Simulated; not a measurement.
# NaHg4As3, PBE: a self-consistent calculation at fixed positions

Program: an electronic-structure code (development build), plane waves with its own PAW datasets. The cell is a known structure type with other elements put in, at an estimated volume. It was generated, and needn't be a real material.

## Input

Lengths are in Å, energies in eV and positions fractional. Keys for the starting density, mixing and convergence are left out.

```yaml
crystal:
  lattice:
    - [2.2657, 3.9243, 0.0]
    - [-2.2657, 3.9243, 0.0]
    - [0.0, -2.6162, 11.420559]
  atoms:
    - { symbol: Na, position: [0.5, 0.5, 0.5] }
    - { symbol: Hg, position: [0.09568, 0.09568, 0.28704] }
    - { symbol: Hg, position: [0.90432, 0.90432, 0.71296] }
    - { symbol: Hg, position: [0.29908, 0.29908, 0.89724] }
    - { symbol: Hg, position: [0.70092, 0.70092, 0.10276] }
    - { symbol: As, position: [0.22053, 0.22053, 0.66159] }
    - { symbol: As, position: [0.77947, 0.77947, 0.33841] }
    - { symbol: As, position: [0.0, 0.0, 0.0] }
kpoints:
  mp_grid: { grid: [5, 5, 2], shift: [0.5, 0.5, 0.5] }
magnetization:
  spin_polarized: false
scf:
  occupations: { method: fermi_dirac, width: 0.0595 }
  lower_state_search: "off"
hamiltonian:
  pseudopotentials: { kind: paw }
  xc: pbe
basis:
  ecutwfc: 420
```

## Result

- Free energy: -71308.4220 eV per cell, -8913.5528 eV per atom (its zero depends on the PAW datasets)
- Energy extrapolated to zero smearing: -71308.4137 eV per cell
- Valence electrons: 134
- k-points at the start of the run: 15
- Spin: not polarised

Electrons near each atom are the smooth valence density's integral over a sphere (radii in Å: Na 1.40, Hg 1.40, As 1.40). The spheres may overlap, only waves up to 11 Å⁻¹ are summed, and the values aren't ionic charges.

| Atom | Electrons |
|---|---|
| Na 1 | 8.21 |
| Hg 2 | 18.59 |
| Hg 3 | 18.59 |
| Hg 4 | 18.54 |
| Hg 5 | 18.54 |
| As 6 | 14.02 |
| As 7 | 14.02 |
| As 8 | 13.87 |

Long-wave Fourier components of the smooth valence density, as its integral over the cell times exp(-iG·r), in electrons:

| h k l | d, Å | Re | Im |
|---|---|---|---|
| 0 0 1 | 11.421 | 12.4 | 0.00 |
| 0 0 2 | 5.710 | -11.9 | 0.00 |
| 0 1 0 | 3.899 | 24.2 | 0.00 |
| 1 0 0 | 3.899 | 24.2 | 0.00 |
| 1 1 -1 | 3.899 | 24.2 | 0.00 |
| 0 1 -1 | 3.825 | -16.2 | 0.00 |
| 1 0 -1 | 3.825 | -16.2 | 0.00 |
| 1 1 0 | 3.825 | -16.2 | 0.00 |
| 0 0 3 | 3.807 | 35.5 | 0.00 |
| 0 1 1 | 3.568 | 23.0 | 0.00 |
| 1 0 1 | 3.568 | 23.0 | 0.00 |
| 1 1 -2 | 3.568 | 23.0 | 0.00 |
| 0 1 -2 | 3.405 | -33.4 | 0.00 |
| 1 0 -2 | 3.405 | -33.4 | 0.00 |

This state isn't known to be the ground state.
